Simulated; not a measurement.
# Mn2O6Ba2, PBE: a self-consistent calculation at fixed positions

Program: an electronic-structure code (development build), plane waves with its own PAW datasets. The cell is a known structure type with other elements put in, at an estimated volume. It was generated, and needn't be a real material.

## Input

Lengths are in Å, energies in eV and positions fractional. Keys for the starting density, mixing and convergence are left out.

```yaml
crystal:
  lattice:
    - [3.80298222, 0.0, 0.0]
    - [0.0, 3.80298222, 0.0]
    - [0.0, 0.0, 7.60596443]
  atoms:
    - { symbol: Mn, position: [0.0, 0.0, 0.0], spin: 3.0 }
    - { symbol: Mn, position: [0.0, 0.0, 0.5], spin: -3.0 }
    - { symbol: O, position: [0.5, 0.0, 0.0] }
    - { symbol: O, position: [0.5, 0.0, 0.5] }
    - { symbol: O, position: [0.0, 0.5, 0.0] }
    - { symbol: O, position: [0.0, 0.5, 0.5] }
    - { symbol: O, position: [0.0, 0.0, 0.25] }
    - { symbol: O, position: [0.0, 0.0, 0.75] }
    - { symbol: Ba, position: [0.5, 0.5, 0.25] }
    - { symbol: Ba, position: [0.5, 0.5, 0.75] }
kpoints:
  mp_grid: { grid: [5, 5, 3], shift: [0.5, 0.5, 0.5] }
magnetization:
  spin_polarized: true
scf:
  occupations: { method: gaussian, width: 0.0217 }
hamiltonian:
  pseudopotentials: { kind: paw }
  xc: pbe
basis:
  ecutwfc: 420
```

## Result

- Free energy: -23107.3742 eV per cell, -2310.7374 eV per atom (its zero depends on the PAW datasets)
- Energy extrapolated to zero smearing: -23107.3742 eV per cell
- Valence electrons: 86
- k-points at the start of the run: 12
- Spin: collinear
- Total spin moment of the cell: about 0.0 μB

Electrons near each atom are the smooth valence density's integral over a sphere (radii in Å: Mn 1.40, O 0.95, Ba 1.40). The spheres may overlap, only waves up to 11 Å⁻¹ are summed, and the values aren't ionic charges. The spin moments are the program's own, from other spheres that don't overlap.

| Atom | Electrons | Spin moment, μB |
|---|---|---|
| Mn 1 | 15.85 | 2.22 |
| Mn 2 | 15.85 | -2.22 |
| O 3 | 5.74 | 0.10 |
| O 4 | 5.74 | -0.10 |
| O 5 | 5.74 | 0.10 |
| O 6 | 5.74 | -0.10 |
| O 7 | 5.73 | 0.00 |
| O 8 | 5.73 | 0.00 |
| Ba 9 | 7.57 | 0.00 |
| Ba 10 | 7.57 | 0.00 |

Long-wave Fourier components of the smooth valence density, as the integral over the cell of the density times exp(-iG·r), in electrons:

| h k l | d, Å | Re | Im |
|---|---|---|---|
| 0 1 0 | 3.803 | 23.0 | 0.00 |
| 1 0 0 | 3.803 | 23.0 | 0.00 |
| 0 0 2 | 3.803 | 23.0 | 0.00 |
| 1 1 0 | 2.689 | 16.2 | 0.00 |
| 1 -1 0 | 2.689 | 16.2 | 0.00 |
| 0 1 2 | 2.689 | 16.2 | 0.00 |
| 0 1 -2 | 2.689 | 16.2 | 0.00 |
| 1 0 2 | 2.689 | 16.2 | 0.00 |
| 1 0 -2 | 2.689 | 16.2 | 0.00 |
| 1 1 2 | 2.196 | -7.22 | 0.00 |
| 1 1 -2 | 2.196 | -7.22 | 0.00 |
| 1 -1 2 | 2.196 | -7.22 | 0.00 |
| 1 -1 -2 | 2.196 | -7.22 | 0.00 |
| 0 2 0 | 1.901 | 32.3 | 0.00 |

This state isn't known to be the ground state.
